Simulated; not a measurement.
# MnPd3, PBE with spin-orbit coupling: a self-consistent calculation at fixed positions

Program: an electronic-structure code (development build), plane waves with its own PAW datasets. The cell is a known structure type with other elements put in, at an estimated volume. It was generated, and needn't be a real material.

## Input

Lengths are in Å, energies in eV and positions fractional. Keys for the starting density, mixing and convergence are left out.

```yaml
crystal:
  lattice:
    - [3.794279, 0.0, 0.0]
    - [0.0, 3.794279, 0.0]
    - [0.0, 0.0, 3.794279]
  atoms:
    - { symbol: Mn, position: [0.0, 0.0, 0.0] }
    - { symbol: Pd, position: [0.0, 0.5, 0.5] }
    - { symbol: Pd, position: [0.5, 0.0, 0.5] }
    - { symbol: Pd, position: [0.5, 0.5, 0.0] }
kpoints:
  mp_grid: { grid: [5, 5, 5], shift: [0.5, 0.5, 0.5] }
magnetization:
  noncollinear: true
  spin_orbit: true
scf:
  occupations: { method: gaussian, width: 0.021 }
hamiltonian:
  pseudopotentials: { kind: paw_fr }
  xc: pbe
basis:
  ecutwfc: 420
```

## Result

- Free energy: -24822.8672 eV per cell, -6205.7168 eV per atom (its zero depends on the PAW datasets)
- Energy extrapolated to zero smearing: -24822.8660 eV per cell
- Valence electrons: 69
- k-points at the start of the run: 10
- Spin: spinor wavefunctions, with every site's spin moment under 0.01 μB

Electrons near each atom are the smooth valence density's integral over a sphere (radii in Å: Mn 1.40, Pd 1.40). The spheres may overlap, only waves up to 11 Å⁻¹ are summed, and the values aren't ionic charges.

| Atom | Electrons |
|---|---|
| Mn 1 | 14.53 |
| Pd 2 | 17.53 |
| Pd 3 | 17.53 |
| Pd 4 | 17.53 |

Long-wave Fourier components of the smooth valence density, as its integral over the cell times exp(-iG·r), in electrons:

| h k l | d, Å | Re | Im |
|---|---|---|---|
| 0 0 1 | 3.794 | -1.83 | 0.00 |
| 0 1 0 | 3.794 | -1.83 | 0.00 |
| 1 0 0 | 3.794 | -1.83 | 0.00 |
| 0 1 1 | 2.683 | -0.92 | 0.00 |
| 0 1 -1 | 2.683 | -0.92 | 0.00 |
| 1 0 1 | 2.683 | -0.92 | 0.00 |
| 1 0 -1 | 2.683 | -0.92 | 0.00 |
| 1 1 0 | 2.683 | -0.92 | 0.00 |
| 1 -1 0 | 2.683 | -0.92 | 0.00 |
| 1 1 1 | 2.191 | 33.3 | 0.00 |
| 1 1 -1 | 2.191 | 33.3 | 0.00 |
| 1 -1 1 | 2.191 | 33.3 | 0.00 |
| 1 -1 -1 | 2.191 | 33.3 | 0.00 |
| 0 0 2 | 1.897 | 27.4 | 0.00 |

A later search on this cell and these settings reached a state 345 meV per atom lower, so the state above isn't the ground state.
